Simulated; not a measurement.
# Cl6ZrTe4, PBE with spin-orbit coupling: a self-consistent calculation at fixed positions

Program: an electronic-structure code (development build), plane waves with its own PAW datasets. The cell is a known structure type with other elements put in, at an estimated volume. It was generated, and needn't be a real material.

## Input

Lengths are in Å, energies in eV and positions fractional. Keys for the starting density, mixing and convergence are left out.

```yaml
crystal:
  lattice:
    - [6.860467, 0.0, 0.0]
    - [0.634229, 6.889049, 0.0]
    - [1.969266, 2.036504, 7.458338]
  atoms:
    - { symbol: Cl, position: [0.1227, 0.6477, 0.1084] }
    - { symbol: Cl, position: [0.8773, 0.3523, 0.8916] }
    - { symbol: Zr, position: [0.0, 0.0, 0.0] }
    - { symbol: Cl, position: [0.2157, 0.0229, 0.6954] }
    - { symbol: Cl, position: [0.7843, 0.9771, 0.3046] }
    - { symbol: Cl, position: [0.27, 0.127, 0.0884] }
    - { symbol: Cl, position: [0.73, 0.873, 0.9116] }
    - { symbol: Te, position: [0.50408, 0.4202, 0.28775] }
    - { symbol: Te, position: [0.49592, 0.5798, 0.71225] }
    - { symbol: Te, position: [0.27738, 0.68076, 0.45809] }
    - { symbol: Te, position: [0.72262, 0.31924, 0.54191] }
kpoints:
  mp_grid: { grid: [3, 3, 3], shift: [0.5, 0.5, 0.5] }
magnetization:
  noncollinear: true
  spin_orbit: true
scf:
  occupations: { method: fermi_dirac }
hamiltonian:
  pseudopotentials: { kind: paw_fr }
  xc: pbe
basis:
  ecutwfc: 420
```

## Result

- Free energy: -38603.0205 eV per cell, -3509.3655 eV per atom (its zero depends on the PAW datasets)
- Energy extrapolated to zero smearing: -38603.0186 eV per cell
- Valence electrons: 118
- k-points at the start of the run: 14
- Spin: spinor wavefunctions, with every site's spin moment under 0.01 μB

Electrons near each atom are the smooth valence density's integral over a sphere (radii in Å: Cl 1.28, Zr 1.40, Te 1.40). The spheres may overlap, only waves up to 11 Å⁻¹ are summed, and the values aren't ionic charges.

| Atom | Electrons |
|---|---|
| Cl 1 | 6.21 |
| Cl 2 | 6.21 |
| Zr 3 | 9.97 |
| Cl 4 | 6.22 |
| Cl 5 | 6.22 |
| Cl 6 | 6.22 |
| Cl 7 | 6.22 |
| Te 8 | 13.97 |
| Te 9 | 13.97 |
| Te 10 | 13.97 |
| Te 11 | 13.97 |

Long-wave Fourier components of the smooth valence density, as the integral over the cell of the density times exp(-iG·r), in electrons:

| h k l | d, Å | Re | Im |
|---|---|---|---|
| 0 0 1 | 7.458 | -7.79 | 0.00 |
| 1 0 0 | 6.646 | -12.9 | 0.00 |
| 0 1 0 | 6.646 | -12.9 | 0.00 |
| 0 1 1 | 5.774 | 20.4 | 0.00 |
| 1 0 1 | 5.654 | 17.8 | 0.00 |
| 1 1 1 | 4.870 | -0.42 | 0.00 |
| 1 1 0 | 4.759 | 48.0 | 0.00 |
| 1 -1 0 | 4.641 | 9.40 | 0.00 |
| 1 0 -1 | 4.474 | 27.9 | 0.00 |
| 0 1 -1 | 4.417 | 23.7 | 0.00 |
| 1 -1 -1 | 3.981 | 21.6 | 0.00 |
| 1 -1 1 | 3.902 | 13.0 | 0.00 |
| 0 0 2 | 3.729 | 5.56 | 0.00 |
| 0 1 2 | 3.694 | 6.16 | 0.00 |

This state isn't known to be the ground state.
